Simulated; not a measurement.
# Fe4C4O12, PBE: a self-consistent calculation at fixed positions

Program: an electronic-structure code (development build), plane waves with its own PAW datasets. The cell matches entry 9015056 of the Crystallography Open Database, at 0.965 times its volume per atom.

## Input

Lengths are in Å, energies in eV and positions fractional. Keys for the starting density, mixing and convergence are left out.

```yaml
crystal:
  lattice:
    - [2.1514077, 1.2421156, 4.12991237]
    - [-4.3028154, 2.48423121, 8.25982473]
    - [0.0, -2.48423121, 4.12991237]
  atoms:
    - { symbol: Fe, position: [0.0, 0.0, 0.0] }
    - { symbol: Fe, position: [0.0, 0.5, 0.0] }
    - { symbol: Fe, position: [0.5, 0.25, 0.5] }
    - { symbol: Fe, position: [0.5, 0.75, 0.5] }
    - { symbol: C, position: [0.25, 0.125, 0.25] }
    - { symbol: C, position: [0.25, 0.625, 0.25] }
    - { symbol: C, position: [0.75, 0.375, 0.75] }
    - { symbol: C, position: [0.75, 0.875, 0.75] }
    - { symbol: O, position: [0.5398, 0.4801, 0.25] }
    - { symbol: O, position: [0.5398, 0.9801, 0.25] }
    - { symbol: O, position: [0.25, 0.2699, 0.9602] }
    - { symbol: O, position: [0.25, 0.7699, 0.9602] }
    - { symbol: O, position: [0.9602, 0.125, 0.5398] }
    - { symbol: O, position: [0.9602, 0.625, 0.5398] }
    - { symbol: O, position: [0.4602, 0.0199, 0.75] }
    - { symbol: O, position: [0.4602, 0.5199, 0.75] }
    - { symbol: O, position: [0.75, 0.2301, 0.0398] }
    - { symbol: O, position: [0.75, 0.7301, 0.0398] }
    - { symbol: O, position: [0.0398, 0.375, 0.4602] }
    - { symbol: O, position: [0.0398, 0.875, 0.4602] }
kpoints:
  mp_grid: { grid: [5, 3, 5], shift: [0.0, 0.5, 0.0] }
magnetization:
  spin_polarized: false
scf:
  occupations: { method: fermi_dirac, width: 0.0489 }
hamiltonian:
  pseudopotentials: { kind: paw }
  xc: pbe
basis:
  ecutwfc: 420
```

## Result

- Free energy: -25719.8940 eV per cell, -1285.9947 eV per atom (its zero depends on the PAW datasets)
- Energy extrapolated to zero smearing: -25719.8940 eV per cell
- Valence electrons: 152
- k-points at the start of the run: 24
- Spin: not polarised

Electrons near each atom are the smooth valence density's integral over a sphere (radii in Å: Fe 1.40, C 1.06, O 0.95). The spheres may overlap, only waves up to 11 Å⁻¹ are summed, and the values aren't ionic charges.

| Atom | Electrons |
|---|---|
| Fe 1 | 17.85 |
| Fe 2 | 17.85 |
| Fe 3 | 17.85 |
| Fe 4 | 17.85 |
| C 5 | 6.53 |
| C 6 | 6.53 |
| C 7 | 6.53 |
| C 8 | 6.53 |
| O 9 | 6.19 |
| O 10 | 6.19 |
| O 11 | 6.19 |
| O 12 | 6.19 |
| O 13 | 6.19 |
| O 14 | 6.19 |
| O 15 | 6.19 |
| O 16 | 6.19 |
| O 17 | 6.19 |
| O 18 | 6.19 |
| O 19 | 6.19 |
| O 20 | 6.19 |

Long-wave Fourier components of the smooth valence density, as its integral over the cell times exp(-iG·r), in electrons:

| h k l | d, Å | Re | Im |
|---|---|---|---|
| 1 0 1 | 3.193 | 29.3 | 0.00 |
| 0 2 1 | 3.193 | 29.3 | 0.00 |
| 1 2 0 | 3.193 | 29.3 | 0.00 |
| 1 4 1 | 2.382 | 53.0 | 0.00 |
| 1 2 2 | 2.382 | 53.0 | 0.00 |
| 2 2 1 | 2.382 | 53.0 | 0.00 |
| 0 2 -1 | 2.151 | 23.1 | 0.00 |
| 1 -2 0 | 2.151 | 23.1 | 0.00 |
| 1 0 -1 | 2.151 | 23.1 | 0.00 |
| 2 4 2 | 2.065 | -8.02 | 0.00 |
| 1 0 2 | 1.908 | 27.7 | 0.00 |
| 2 0 1 | 1.908 | -27.7 | 0.00 |
| 0 4 1 | 1.908 | 27.7 | 0.00 |
| 1 4 0 | 1.908 | -27.7 | 0.00 |

This state isn't known to be the ground state.
